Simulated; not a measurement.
# Fe4Si2O8, PBE +U: a self-consistent calculation at fixed positions

Program: an electronic-structure code (development build), plane waves with its own PAW datasets. The cell matches entry 9005825 of the Crystallography Open Database, at 0.966 times its volume per atom.

## Input

Lengths are in Å, energies in eV and positions fractional. Keys for the starting density, mixing and convergence are left out.

```yaml
crystal:
  lattice:
    - [0.0, 4.10795422, 4.10795422]
    - [4.10795422, 0.0, 4.10795422]
    - [4.10795422, 4.10795422, 0.0]
  atoms:
    - { symbol: Fe, position: [0.625, 0.625, 0.625], spin: 4.0 }
    - { symbol: Fe, position: [0.125, 0.625, 0.625], spin: 4.0 }
    - { symbol: Fe, position: [0.625, 0.625, 0.125], spin: 4.0 }
    - { symbol: Fe, position: [0.625, 0.125, 0.625], spin: -4.0 }
    - { symbol: Si, position: [0.0, 0.0, 0.0] }
    - { symbol: Si, position: [0.25, 0.25, 0.25] }
    - { symbol: O, position: [0.3657, 0.3657, 0.3657] }
    - { symbol: O, position: [0.3471, 0.8843, 0.8843] }
    - { symbol: O, position: [0.3657, 0.3657, 0.9029] }
    - { symbol: O, position: [0.8843, 0.3471, 0.8843] }
    - { symbol: O, position: [0.9029, 0.3657, 0.3657] }
    - { symbol: O, position: [0.8843, 0.8843, 0.8843] }
    - { symbol: O, position: [0.3657, 0.9029, 0.3657] }
    - { symbol: O, position: [0.8843, 0.8843, 0.3471] }
kpoints:
  mp_grid: { grid: [4, 4, 4], shift: [0.0, 0.0, 0.0] }
magnetization:
  spin_polarized: true
scf:
  occupations: { method: fermi_dirac, width: 0.0925 }
hamiltonian:
  pseudopotentials: { kind: paw }
  xc: pbe
  hubbard:
    projectors: all-electron-ortho-atomic
    sites: [{ species: Fe, l: d, u_eff: 1.76 }]
basis:
  ecutwfc: 420
```

## Result

- Free energy: -23734.1825 eV per cell, -1695.2988 eV per atom (its zero depends on the PAW datasets)
- Energy extrapolated to zero smearing: -23734.1820 eV per cell
- Valence electrons: 120
- k-points at the start of the run: 36 (the crystal's symmetry wasn't imposed)
- Spin: collinear
- Total spin moment of the cell: about 8.0 μB

Electrons near each atom are the smooth valence density's integral over a sphere (radii in Å: Fe 1.40, Si 1.40, O 0.95). The spheres may overlap, only waves up to 11 Å⁻¹ are summed, and the values aren't ionic charges. The spin moments are the program's own, from other spheres that don't overlap.

| Atom | Electrons | Spin moment, μB |
|---|---|---|
| Fe 1 | 15.49 | 3.42 |
| Fe 2 | 15.49 | 3.42 |
| Fe 3 | 15.49 | 3.42 |
| Fe 4 | 15.49 | -3.38 |
| Si 5 | 6.93 | 0.01 |
| Si 6 | 6.93 | 0.01 |
| O 7 | 5.85 | 0.04 |
| O 8 | 5.85 | 0.04 |
| O 9 | 5.85 | 0.04 |
| O 10 | 5.85 | 0.11 |
| O 11 | 5.85 | 0.04 |
| O 12 | 5.85 | 0.04 |
| O 13 | 5.85 | 0.11 |
| O 14 | 5.85 | 0.04 |

Long-wave Fourier components of the smooth valence density, as its integral over the cell times exp(-iG·r), in electrons:

| h k l | d, Å | Re | Im |
|---|---|---|---|
| 0 0 1 | 4.744 | -14.4 | 14.4 |
| 0 1 0 | 4.744 | -14.4 | 14.4 |
| 1 0 0 | 4.744 | -14.4 | 14.4 |
| 1 1 1 | 4.744 | -14.4 | -14.4 |
| 0 1 1 | 4.108 | 0.00 | -0.05 |
| 1 0 1 | 4.108 | 0.00 | 0.05 |
| 1 1 0 | 4.108 | 0.00 | -0.05 |
| 0 1 -1 | 2.905 | 2.22 | 0.00 |
| 1 0 -1 | 2.905 | 2.27 | 0.00 |
| 1 1 2 | 2.905 | 2.27 | 0.00 |
| 1 2 1 | 2.905 | 2.22 | 0.00 |
| 1 -1 0 | 2.905 | 2.22 | 0.00 |
| 2 1 1 | 2.905 | 2.27 | 0.00 |
| 0 1 2 | 2.477 | 15.3 | 15.3 |

This state isn't known to be the ground state.
